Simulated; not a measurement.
# Si4C4P, PBE: a self-consistent calculation at fixed positions

Program: an electronic-structure code (development build), plane waves with its own PAW datasets. The cell is a crystal's, with a point defect. It was generated, and needn't be a real material.

## Input

Lengths are in Å, energies in eV and positions fractional. Keys for the starting density, mixing and convergence are left out.

```yaml
crystal:
  lattice:
    - [-2.277614, 2.325572, 4.73385]
    - [2.183259, -2.287526, 4.667649]
    - [2.238989, 2.315101, -0.014077]
  atoms:
    - { symbol: Si, position: [0.997848, 0.990113, 0.989388] }
    - { symbol: Si, position: [0.009881, 0.489471, 0.533337] }
    - { symbol: Si, position: [0.512396, 0.965368, 0.469482] }
    - { symbol: Si, position: [0.490372, 0.497357, 0.989124] }
    - { symbol: C, position: [0.132512, 0.152422, 0.501302] }
    - { symbol: C, position: [0.143485, 0.629308, 5.5e-05] }
    - { symbol: C, position: [0.623815, 0.136092, 0.047917] }
    - { symbol: C, position: [0.638936, 0.616788, 0.503242] }
    - { symbol: P, position: [0.715592, 0.265772, 0.487651] }
kpoints:
  mp_grid: { grid: [4, 4, 6], shift: [0.5, 0.5, 0.5] }
magnetization:
  spin_polarized: false
scf:
  occupations: { method: methfessel_paxton, width: 0.0114 }
  lower_state_search: "off"
hamiltonian:
  pseudopotentials: { kind: paw }
  xc: pbe
basis:
  ecutwfc: 420
```

## Result

- Free energy: -4292.6590 eV per cell, -476.9621 eV per atom (its zero depends on the PAW datasets)
- Energy extrapolated to zero smearing: -4292.6589 eV per cell
- Valence electrons: 37
- k-points at the start of the run: 48
- Spin: not polarised

Electrons near each atom are the smooth valence density's integral over a sphere (radii in Å: Si 1.40, C 1.06, P 1.39). The spheres may overlap, only waves up to 11 Å⁻¹ are summed, and the values aren't ionic charges.

| Atom | Electrons |
|---|---|
| Si 1 | 4.04 |
| Si 2 | 4.24 |
| Si 3 | 4.13 |
| Si 4 | 4.68 |
| C 5 | 3.98 |
| C 6 | 4.02 |
| C 7 | 4.28 |
| C 8 | 4.18 |
| P 9 | 6.43 |

Long-wave Fourier components of the smooth valence density, as its integral over the cell times exp(-iG·r), in electrons:

| h k l | d, Å | Re | Im |
|---|---|---|---|
| 1 0 0 | 5.349 | -0.99 | 3.19 |
| 0 1 0 | 5.247 | -1.06 | -3.67 |
| 1 1 0 | 4.700 | 3.08 | 0.46 |
| 0 0 1 | 3.219 | -2.15 | -0.59 |
| 1 -1 0 | 3.206 | -1.89 | -0.12 |
| 2 1 0 | 2.838 | -0.37 | 1.47 |
| 1 2 0 | 2.793 | -0.62 | -1.03 |
| 1 0 1 | 2.786 | 0.71 | -1.09 |
| 0 1 -1 | 2.784 | 0.89 | 2.62 |
| 1 0 -1 | 2.731 | -0.40 | -2.53 |
| 0 1 1 | 2.705 | -0.17 | 0.90 |
| 2 0 0 | 2.674 | 0.54 | -9.07 |
| 1 1 -1 | 2.667 | 1.68 | 8.28 |
| 1 1 1 | 2.644 | 2.96 | 8.21 |

This state isn't known to be the ground state.
